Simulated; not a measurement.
# C2InO8Rb, PBE: a self-consistent calculation at fixed positions

Program: an electronic-structure code (development build), plane waves with its own PAW datasets. The cell is a known structure type with other elements put in, then strained and with its atoms displaced. It was generated, and needn't be a real material.

## Input

Lengths are in Å, energies in eV and positions fractional. Keys for the starting density, mixing and convergence are left out.

```yaml
crystal:
  lattice:
    - [5.686635, -0.014166, -0.056161]
    - [-2.855586, 4.795346, 0.057215]
    - [-0.073597, 0.044087, 7.287777]
  atoms:
    - { symbol: C, position: [0.322509, 0.648335, 0.234297] }
    - { symbol: C, position: [0.661573, 0.327094, 0.774331] }
    - { symbol: In, position: [0.023738, 0.011022, 0.003957] }
    - { symbol: O, position: [0.33389, 0.6521, 0.513171] }
    - { symbol: O, position: [0.668996, 0.337069, 0.494991] }
    - { symbol: Rb, position: [0.001459, 0.979941, 0.488009] }
    - { symbol: O, position: [0.177243, 0.311809, 0.162405] }
    - { symbol: O, position: [0.717425, 0.877655, 0.172473] }
    - { symbol: O, position: [0.143348, 0.837066, 0.184188] }
    - { symbol: O, position: [0.30081, 0.144203, 0.838357] }
    - { symbol: O, position: [0.874894, 0.717161, 0.813815] }
    - { symbol: O, position: [0.851233, 0.155874, 0.829249] }
kpoints:
  mp_grid: { grid: [4, 4, 3], shift: [0.0, 0.5, 0.0] }
magnetization:
  spin_polarized: false
scf:
  occupations: { method: fermi_dirac, width: 0.0183 }
  lower_state_search: "off"
hamiltonian:
  pseudopotentials: { kind: paw }
  xc: pbe
basis:
  ecutwfc: 420
```

## Result

- Free energy: -13874.8764 eV per cell, -1156.2397 eV per atom (its zero depends on the PAW datasets)
- Energy extrapolated to zero smearing: -13874.8599 eV per cell
- Valence electrons: 78
- k-points at the start of the run: 24
- Spin: not polarised

Electrons near each atom are the smooth valence density's integral over a sphere (radii in Å: C 1.06, In 1.40, O 0.95, Rb 1.40). The spheres may overlap, only waves up to 11 Å⁻¹ are summed, and the values aren't ionic charges.

| Atom | Electrons |
|---|---|
| C 1 | 3.02 |
| C 2 | 2.98 |
| In 3 | 12.95 |
| O 4 | 5.15 |
| O 5 | 5.15 |
| Rb 6 | 7.51 |
| O 7 | 5.58 |
| O 8 | 5.42 |
| O 9 | 5.49 |
| O 10 | 5.54 |
| O 11 | 5.42 |
| O 12 | 5.43 |

Long-wave Fourier components of the smooth valence density, as its integral over the cell times exp(-iG·r), in electrons:

| h k l | d, Å | Re | Im |
|---|---|---|---|
| 0 0 1 | 7.286 | 9.18 | -0.62 |
| 1 -1 0 | 4.899 | 17.4 | -1.77 |
| 1 0 0 | 4.878 | 18.2 | -2.42 |
| 0 1 0 | 4.788 | 17.1 | -0.40 |
| 1 -1 -1 | 4.110 | 1.93 | 1.30 |
| 1 0 -1 | 4.074 | 21.9 | -1.82 |
| 1 0 1 | 4.033 | 2.04 | -2.41 |
| 0 1 1 | 4.024 | 22.4 | -2.82 |
| 1 -1 1 | 4.022 | 21.5 | -0.84 |
| 0 1 -1 | 3.979 | 3.56 | -2.21 |
| 0 0 2 | 3.643 | 2.22 | 0.07 |
| 1 -1 -2 | 2.957 | -1.25 | 0.50 |
| 1 0 -2 | 2.934 | 9.23 | -1.87 |
| 0 1 2 | 2.916 | 10.2 | -0.43 |

This state isn't known to be the ground state.
